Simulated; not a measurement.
# NGd3V, a composed functional: a self-consistent calculation at fixed positions

Program: an electronic-structure code (development build), plane waves with its own PAW datasets. The cell is a known structure type with other elements put in, then strained and with its atoms displaced. It was generated, and needn't be a real material.

## Input

Lengths are in Å, energies in eV and positions fractional. Keys for the starting density, mixing and convergence are left out.

```yaml
crystal:
  lattice:
    - [4.603744, -0.065227, -0.070103]
    - [-0.065227, 4.614778, -0.037139]
    - [-0.070103, -0.037139, 4.577972]
  atoms:
    - { symbol: "N", position: [0.491259, 0.495419, 0.50534] }
    - { symbol: Gd, position: [0.520489, 0.50842, 0.00074] }
    - { symbol: Gd, position: [0.98436, 0.49938, 0.491707] }
    - { symbol: Gd, position: [0.492924, 0.025245, 0.481482] }
    - { symbol: V, position: [0.989251, 0.001643, 0.006113] }
kpoints:
  mp_grid: { grid: [4, 4, 4], shift: [0.0, 0.5, 0.5] }
magnetization:
  spin_polarized: false
scf:
  occupations: { method: fermi_dirac }
  lower_state_search: standard
hamiltonian:
  pseudopotentials: { kind: paw }
  xc: { exchange: r2scan, correlation: pbe }
basis:
  ecutwfc: 500
```

## Result

- Free energy: -31312.9225 eV per cell, -6262.5845 eV per atom (its zero depends on the PAW datasets)
- Energy extrapolated to zero smearing: -31312.7246 eV per cell
- Valence electrons: 72
- k-points at the start of the run: 32
- Spin: not polarised

Electrons near each atom are the smooth valence density's integral over a sphere (radii in Å: N 1.02, Gd 1.40, V 1.40). The spheres may overlap, only waves up to 11 Å⁻¹ are summed, and the values aren't ionic charges.

| Atom | Electrons |
|---|---|
| N 1 | 5.10 |
| Gd 2 | 16.13 |
| Gd 3 | 16.12 |
| Gd 4 | 16.14 |
| V 5 | 11.86 |

Long-wave Fourier components of the smooth valence density, as its integral over the cell times exp(-iG·r), in electrons:

| h k l | d, Å | Re | Im |
|---|---|---|---|
| 0 1 0 | 4.613 | -7.88 | -1.79 |
| 1 0 0 | 4.601 | -7.66 | 3.04 |
| 0 0 1 | 4.576 | -7.58 | -2.69 |
| 1 -1 0 | 3.305 | 1.44 | -3.43 |
| 1 0 -1 | 3.296 | 1.25 | 1.36 |
| 0 1 -1 | 3.276 | 1.64 | 3.57 |
| 0 1 1 | 3.222 | 1.27 | 1.29 |
| 1 1 0 | 3.212 | 1.19 | -1.03 |
| 1 0 1 | 3.195 | 1.34 | 1.89 |
| 1 -1 -1 | 2.692 | 32.7 | 1.27 |
| 1 1 -1 | 2.671 | 32.2 | -2.99 |
| 1 -1 1 | 2.667 | 31.9 | 3.92 |
| 1 1 1 | 2.589 | 31.4 | -0.30 |
| 0 2 0 | 2.307 | 33.0 | -3.25 |

This state isn't known to be the ground state.
